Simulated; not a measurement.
# F6Zn2Hg4, r2SCAN: a self-consistent calculation at fixed positions

Program: an electronic-structure code (development build), plane waves with its own PAW datasets. The cell is a known structure type with other elements put in, then strained and with its atoms displaced. It was generated, and needn't be a real material.

## Input

Lengths are in Å, energies in eV and positions fractional. Keys for the starting density, mixing and convergence are left out.

```yaml
crystal:
  lattice:
    - [0.003299, 4.092266, -0.004369]
    - [6.519772, -2.041038, 0.026939]
    - [-0.034247, 0.009336, -8.50337]
  atoms:
    - { symbol: F, position: [0.216846, 0.372296, 0.475347] }
    - { symbol: F, position: [0.736788, 0.570053, 0.932849] }
    - { symbol: F, position: [0.273041, 0.437425, 0.04557] }
    - { symbol: F, position: [0.835322, 0.602684, 0.532079] }
    - { symbol: Zn, position: [0.002482, 0.061878, 0.727788] }
    - { symbol: Zn, position: [0.978499, 0.984092, 0.250388] }
    - { symbol: F, position: [0.31564, 0.577448, 0.724304] }
    - { symbol: F, position: [0.690679, 0.418456, 0.250608] }
    - { symbol: Hg, position: [0.332521, 0.71742, 0.560083] }
    - { symbol: Hg, position: [0.661779, 0.30472, 0.046062] }
    - { symbol: Hg, position: [0.376708, 0.728507, 0.925375] }
    - { symbol: Hg, position: [0.65222, 0.288712, 0.440744] }
kpoints:
  mp_grid: { grid: [5, 3, 2], shift: [0.5, 0.0, 0.5] }
magnetization:
  spin_polarized: false
scf:
  occupations: { method: fermi_dirac }
  lower_state_search: "off"
hamiltonian:
  pseudopotentials: { kind: paw }
  xc: r2scan
basis:
  ecutwfc: 500
```

## Result

- Free energy: -66804.8420 eV per cell, -5567.0702 eV per atom (its zero depends on the PAW datasets)
- Energy extrapolated to zero smearing: -66804.7789 eV per cell
- Valence electrons: 146
- k-points at the start of the run: 15
- Spin: not polarised

Electrons near each atom are the smooth valence density's integral over a sphere (radii in Å: F 0.96, Zn 1.40, Hg 1.40). The spheres may overlap, only waves up to 11 Å⁻¹ are summed, and the values aren't ionic charges.

| Atom | Electrons |
|---|---|
| F 1 | 6.76 |
| F 2 | 6.82 |
| F 3 | 6.78 |
| F 4 | 6.80 |
| Zn 5 | 10.73 |
| Zn 6 | 10.75 |
| F 7 | 7.08 |
| F 8 | 6.96 |
| Hg 9 | 19.45 |
| Hg 10 | 18.93 |
| Hg 11 | 18.71 |
| Hg 12 | 18.97 |

Long-wave Fourier components of the smooth valence density, as its integral over the cell times exp(-iG·r), in electrons:

| h k l | d, Å | Re | Im |
|---|---|---|---|
| 0 0 1 | 8.503 | -3.52 | 4.17 |
| 0 1 0 | 6.521 | -29.2 | -2.65 |
| 0 1 -1 | 5.194 | 26.0 | 1.64 |
| 0 1 1 | 5.155 | -31.0 | -0.43 |
| 0 0 2 | 4.252 | 34.7 | 0.09 |
| 1 0 0 | 3.906 | -17.3 | 2.07 |
| 1 -1 0 | 3.903 | -11.9 | 1.70 |
| 0 1 -2 | 3.574 | -32.7 | -0.84 |
| 1 -1 1 | 3.553 | -21.6 | -1.65 |
| 1 0 -1 | 3.550 | -31.0 | 6.44 |
| 1 0 1 | 3.549 | 14.3 | 2.81 |
| 0 1 2 | 3.549 | -33.2 | -1.52 |
| 1 -1 -1 | 3.541 | 27.4 | 2.70 |
| 0 2 0 | 3.261 | -16.9 | 1.46 |

This state isn't known to be the ground state.
